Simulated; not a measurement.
# Ca2F12Ti2, PBE +U: a self-consistent calculation at fixed positions

Program: an electronic-structure code (development build), plane waves with its own PAW datasets. The cell matches entry 1533036 of the Crystallography Open Database, at 0.985 times its volume per atom.

## Input

Lengths are in Å, energies in eV and positions fractional. Keys for the starting density, mixing and convergence are left out.

```yaml
crystal:
  lattice:
    - [2.87068572, 1.65738699, 4.68780838]
    - [-2.87068572, 1.65738699, 4.68780838]
    - [0.0, -6.62956786, 9.37561677]
  atoms:
    - { symbol: Ca, position: [0.5, 0.5, 0.25] }
    - { symbol: Ca, position: [0.5, 0.5, 0.75] }
    - { symbol: F, position: [0.234, 0.724, 0.117] }
    - { symbol: F, position: [0.234, 0.724, 0.617] }
    - { symbol: F, position: [0.234, 0.234, 0.362] }
    - { symbol: F, position: [0.234, 0.234, 0.862] }
    - { symbol: F, position: [0.724, 0.234, 0.117] }
    - { symbol: F, position: [0.724, 0.234, 0.617] }
    - { symbol: F, position: [0.766, 0.276, 0.383] }
    - { symbol: F, position: [0.766, 0.276, 0.883] }
    - { symbol: F, position: [0.276, 0.766, 0.383] }
    - { symbol: F, position: [0.276, 0.766, 0.883] }
    - { symbol: F, position: [0.766, 0.766, 0.138] }
    - { symbol: F, position: [0.766, 0.766, 0.638] }
    - { symbol: Ti, position: [0.0, 0.0, 0.0] }
    - { symbol: Ti, position: [0.0, 0.0, 0.5] }
kpoints:
  mp_grid: { grid: [4, 4, 2], shift: [0.0, 0.0, 0.5] }
magnetization:
  spin_polarized: false
scf:
  occupations: { method: fermi_dirac, width: 0.1241 }
hamiltonian:
  pseudopotentials: { kind: paw }
  xc: pbe
  hubbard:
    projectors: all-electron-ortho-atomic
    sites: [{ species: Ti, l: d, u_eff: 5.75 }]
basis:
  ecutwfc: 420
```

## Result

- Free energy: -18347.7926 eV per cell, -1146.7370 eV per atom (its zero depends on the PAW datasets)
- Energy extrapolated to zero smearing: -18347.7926 eV per cell
- Valence electrons: 128
- k-points at the start of the run: 10
- Spin: not polarised

Electrons near each atom are the smooth valence density's integral over a sphere (radii in Å: Ca 1.40, F 0.96, Ti 1.40). The spheres may overlap, only waves up to 11 Å⁻¹ are summed, and the values aren't ionic charges.

| Atom | Electrons |
|---|---|
| Ca 1 | 8.77 |
| Ca 2 | 8.77 |
| F 3 | 6.75 |
| F 4 | 6.75 |
| F 5 | 6.75 |
| F 6 | 6.75 |
| F 7 | 6.75 |
| F 8 | 6.75 |
| F 9 | 6.75 |
| F 10 | 6.75 |
| F 11 | 6.75 |
| F 12 | 6.75 |
| F 13 | 6.75 |
| F 14 | 6.75 |
| Ti 15 | 11.76 |
| Ti 16 | 11.76 |

Eigenvalues of the Hubbard occupation matrices (for one spin):

- Ti 15 3d: 0.12 0.13 0.13 0.26 0.26
- Ti 16 3d: 0.12 0.13 0.13 0.26 0.26

Long-wave Fourier components of the smooth valence density, as the integral over the cell of the density times exp(-iG·r), in electrons:

| h k l | d, Å | Re | Im |
|---|---|---|---|
| 1 0 0 | 4.688 | 4.02 | 0.00 |
| 0 1 0 | 4.688 | 4.02 | 0.00 |
| 0 0 2 | 4.688 | 4.02 | 0.00 |
| 1 1 2 | 4.688 | 30.8 | 0.00 |
| 1 0 2 | 4.060 | 54.1 | 0.00 |
| 0 1 2 | 4.060 | 54.1 | 0.00 |
| 1 1 0 | 4.060 | 54.1 | 0.00 |
| 1 -1 0 | 2.871 | 2.81 | 0.00 |
| 1 1 4 | 2.871 | 4.57 | 0.00 |
| 0 1 -2 | 2.871 | 2.81 | 0.00 |
| 1 0 -2 | 2.871 | 2.81 | 0.00 |
| 2 1 2 | 2.871 | 4.57 | 0.00 |
| 1 2 2 | 2.871 | 4.57 | 0.00 |
| 1 -1 2 | 2.448 | -4.69 | 0.00 |

This state isn't known to be the ground state.
